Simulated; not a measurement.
# FeC2N2P2, r2SCAN: a self-consistent calculation at fixed positions

Program: an electronic-structure code (development build), plane waves with its own PAW datasets. The cell is a known structure type with other elements put in, then strained and with its atoms displaced. It was generated, and needn't be a real material.

## Input

Lengths are in Å, energies in eV and positions fractional. Keys for the starting density, mixing and convergence are left out.

```yaml
crystal:
  lattice:
    - [0.024805, 3.725133, 0.087756]
    - [5.018008, -1.827334, 0.075008]
    - [1.381419, -0.129087, -5.765131]
  atoms:
    - { symbol: Fe, position: [0.997911, 0.004651, 0.997872] }
    - { symbol: C, position: [0.762398, 0.517944, 0.778148] }
    - { symbol: C, position: [0.235584, 0.484494, 0.220078] }
    - { symbol: "N", position: [0.864695, 0.722097, 0.820735] }
    - { symbol: "N", position: [0.1406, 0.277024, 0.178873] }
    - { symbol: P, position: [0.609941, 0.228275, 0.733856] }
    - { symbol: P, position: [0.383504, 0.773812, 0.271055] }
kpoints:
  mp_grid: { grid: [5, 4, 3], shift: [0.5, 0.0, 0.0] }
magnetization:
  spin_polarized: false
scf:
  occupations: { method: fermi_dirac }
  lower_state_search: "off"
hamiltonian:
  pseudopotentials: { kind: paw }
  xc: r2scan
basis:
  ecutwfc: 500
```

## Result

- Free energy: -7272.0857 eV per cell, -1038.8694 eV per atom (its zero depends on the PAW datasets)
- Energy extrapolated to zero smearing: -7272.0128 eV per cell
- Valence electrons: 44
- k-points at the start of the run: 31
- Spin: not polarised

Electrons near each atom are the smooth valence density's integral over a sphere (radii in Å: Fe 1.40, C 1.06, N 1.02, P 1.39). The spheres may overlap, only waves up to 11 Å⁻¹ are summed, and the values aren't ionic charges.

| Atom | Electrons |
|---|---|
| Fe 1 | 15.94 |
| C 2 | 5.29 |
| C 3 | 5.22 |
| N 4 | 5.51 |
| N 5 | 5.49 |
| P 6 | 5.16 |
| P 7 | 5.10 |

Long-wave Fourier components of the smooth valence density, as its integral over the cell times exp(-iG·r), in electrons:

| h k l | d, Å | Re | Im |
|---|---|---|---|
| 0 0 1 | 5.791 | 18.6 | 0.22 |
| 0 1 0 | 4.919 | 7.07 | -0.37 |
| 0 1 1 | 4.212 | 9.34 | -0.36 |
| 1 0 0 | 3.509 | 14.1 | 0.02 |
| 1 -1 0 | 3.454 | 13.6 | 0.33 |
| 0 1 -1 | 3.411 | 13.2 | -0.55 |
| 1 -1 -1 | 3.133 | 1.93 | 0.27 |
| 1 0 1 | 3.042 | 2.20 | 0.29 |
| 1 0 -1 | 2.961 | 24.7 | -0.02 |
| 0 0 2 | 2.896 | -0.13 | 0.34 |
| 1 -1 1 | 2.824 | 23.6 | 0.61 |
| 0 1 2 | 2.763 | 9.52 | -0.01 |
| 1 1 0 | 2.490 | 5.83 | -0.09 |
| 0 2 0 | 2.459 | 6.30 | -0.66 |

This state isn't known to be the ground state.
